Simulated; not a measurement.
# O6W2, r2SCAN +U: a self-consistent calculation at fixed positions

Program: an electronic-structure code (development build), plane waves with its own PAW datasets. The cell is strained, with displaced atoms. It was generated, and needn't be a real material.

## Input

Lengths are in Å, energies in eV and positions fractional. Keys for the starting density, mixing and convergence are left out.

```yaml
crystal:
  lattice:
    - [5.43661499, -0.0052116, -0.00795154]
    - [-0.0052116, 5.48208743, 0.01589478]
    - [-0.00535778, 0.01070996, 3.66081391]
  atoms:
    - { symbol: O, position: [0.24733013, 0.25464709, 0.4862675] }
    - { symbol: O, position: [0.75711999, 0.75165766, 0.52642789] }
    - { symbol: W, position: [0.24666692, 0.25449117, 0.92394806] }
    - { symbol: W, position: [0.75112853, 0.75172105, 0.07334051] }
    - { symbol: O, position: [0.00695385, 0.99965984, 0.00195903] }
    - { symbol: O, position: [0.49734556, 0.99787627, 0.00146942] }
    - { symbol: O, position: [0.5013274, 0.4993876, 0.00430171] }
    - { symbol: O, position: [0.99687939, 0.49951726, 0.00953331] }
kpoints:
  mp_grid: { grid: [4, 4, 5], shift: [0.5, 0.5, 0.0] }
magnetization:
  spin_polarized: false
scf:
  occupations: { method: cold, width: 0.1534 }
hamiltonian:
  pseudopotentials: { kind: paw }
  xc: r2scan
  hubbard:
    projectors: all-electron-ortho-atomic
    sites: [{ species: W, l: d, u_eff: 3.35 }]
    double_counting: amf
basis:
  ecutwfc: 500
```

## Result

- Free energy: -24207.3485 eV per cell, -3025.9186 eV per atom (its zero depends on the PAW datasets)
- Energy extrapolated to zero smearing: -24207.3485 eV per cell
- Valence electrons: 64
- k-points at the start of the run: 40
- Spin: not polarised

Electrons near each atom are the smooth valence density's integral over a sphere (radii in Å: O 0.95, W 1.40). The spheres may overlap, only waves up to 11 Å⁻¹ are summed, and the values aren't ionic charges.

| Atom | Electrons |
|---|---|
| O 1 | 6.09 |
| O 2 | 6.02 |
| W 3 | 13.95 |
| W 4 | 13.73 |
| O 5 | 5.79 |
| O 6 | 5.77 |
| O 7 | 5.78 |
| O 8 | 5.80 |

Eigenvalues of the Hubbard occupation matrices (for one spin):

- W 3 5d: 0.33 0.35 0.35 0.37 0.40
- W 4 5d: 0.34 0.35 0.35 0.37 0.40

Long-wave Fourier components of the smooth valence density, as the integral over the cell of the density times exp(-iG·r), in electrons:

| h k l | d, Å | Re | Im |
|---|---|---|---|
| 0 1 0 | 5.482 | -0.28 | 0.07 |
| 1 0 0 | 5.437 | 0.63 | -0.17 |
| 1 -1 0 | 3.864 | 27.7 | 0.13 |
| 1 1 0 | 3.857 | -27.7 | 0.05 |
| 0 0 1 | 3.661 | 25.2 | -0.01 |
| 0 1 1 | 3.053 | 5.43 | 0.30 |
| 1 0 -1 | 3.041 | -5.54 | 0.03 |
| 0 1 -1 | 3.036 | -5.43 | -0.07 |
| 1 0 1 | 3.032 | 5.31 | -0.15 |
| 0 2 0 | 2.741 | -4.25 | 1.03 |
| 2 0 0 | 2.718 | -4.21 | -0.09 |
| 1 -1 -1 | 2.666 | 2.85 | -0.63 |
| 1 1 1 | 2.658 | -2.73 | -0.85 |
| 1 1 -1 | 2.652 | -2.70 | -0.24 |

This state isn't known to be the ground state.
